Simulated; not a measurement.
# PtLi2, PBE: a self-consistent calculation at fixed positions

Program: an electronic-structure code (development build), plane waves with its own PAW datasets. The cell is a known structure type with other elements put in, at an estimated volume. It was generated, and needn't be a real material.

## Input

Lengths are in Å, energies in eV and positions fractional. Keys for the starting density, mixing and convergence are left out.

```yaml
crystal:
  lattice:
    - [3.133947, 0.0, 0.0]
    - [-1.566973, 2.714078, 0.0]
    - [0.0, 0.0, 4.447896]
  atoms:
    - { symbol: Pt, position: [0.0, 0.0, 0.0] }
    - { symbol: Li, position: [0.33333, 0.66667, 0.2492] }
    - { symbol: Li, position: [0.66667, 0.33333, 0.7508] }
kpoints:
  mp_grid: { grid: [7, 7, 4], shift: [0.0, 0.0, 0.0] }
magnetization:
  spin_polarized: false
scf:
  occupations: { method: cold, width: 0.065 }
  lower_state_search: "off"
hamiltonian:
  pseudopotentials: { kind: paw }
  xc: pbe
basis:
  ecutwfc: 420
```

## Result

- Free energy: -12931.0527 eV per cell, -4310.3509 eV per atom (its zero depends on the PAW datasets)
- Energy extrapolated to zero smearing: -12931.0524 eV per cell
- Valence electrons: 24
- k-points at the start of the run: 28
- Spin: not polarised

Electrons near each atom are the smooth valence density's integral over a sphere (radii in Å: Pt 1.40, Li 1.40). The spheres may overlap, only waves up to 11 Å⁻¹ are summed, and the values aren't ionic charges.

| Atom | Electrons |
|---|---|
| Pt 1 | 17.26 |
| Li 2 | 4.46 |
| Li 3 | 4.46 |

Long-wave Fourier components of the smooth valence density, as its integral over the cell times exp(-iG·r), in electrons:

| h k l | d, Å | Re | Im |
|---|---|---|---|
| 0 0 1 | 4.448 | 14.4 | 0.00 |
| 1 -1 0 | 2.714 | 8.10 | 0.00 |
| 0 1 0 | 2.714 | 8.10 | 0.00 |
| 1 0 0 | 2.714 | 8.10 | 0.00 |
| 1 -1 1 | 2.317 | 10.8 | 0.00 |
| 1 -1 -1 | 2.317 | 5.23 | 0.00 |
| 0 1 1 | 2.317 | 10.8 | 0.00 |
| 0 1 -1 | 2.317 | 5.23 | 0.00 |
| 1 0 1 | 2.317 | 5.23 | 0.00 |
| 1 0 -1 | 2.317 | 10.8 | 0.00 |
| 0 0 2 | 2.224 | 4.36 | 0.00 |
| 0 1 2 | 1.720 | 6.12 | 0.00 |
| 0 1 -2 | 1.720 | 6.05 | 0.00 |
| 1 0 2 | 1.720 | 6.05 | 0.00 |

This state isn't known to be the ground state.
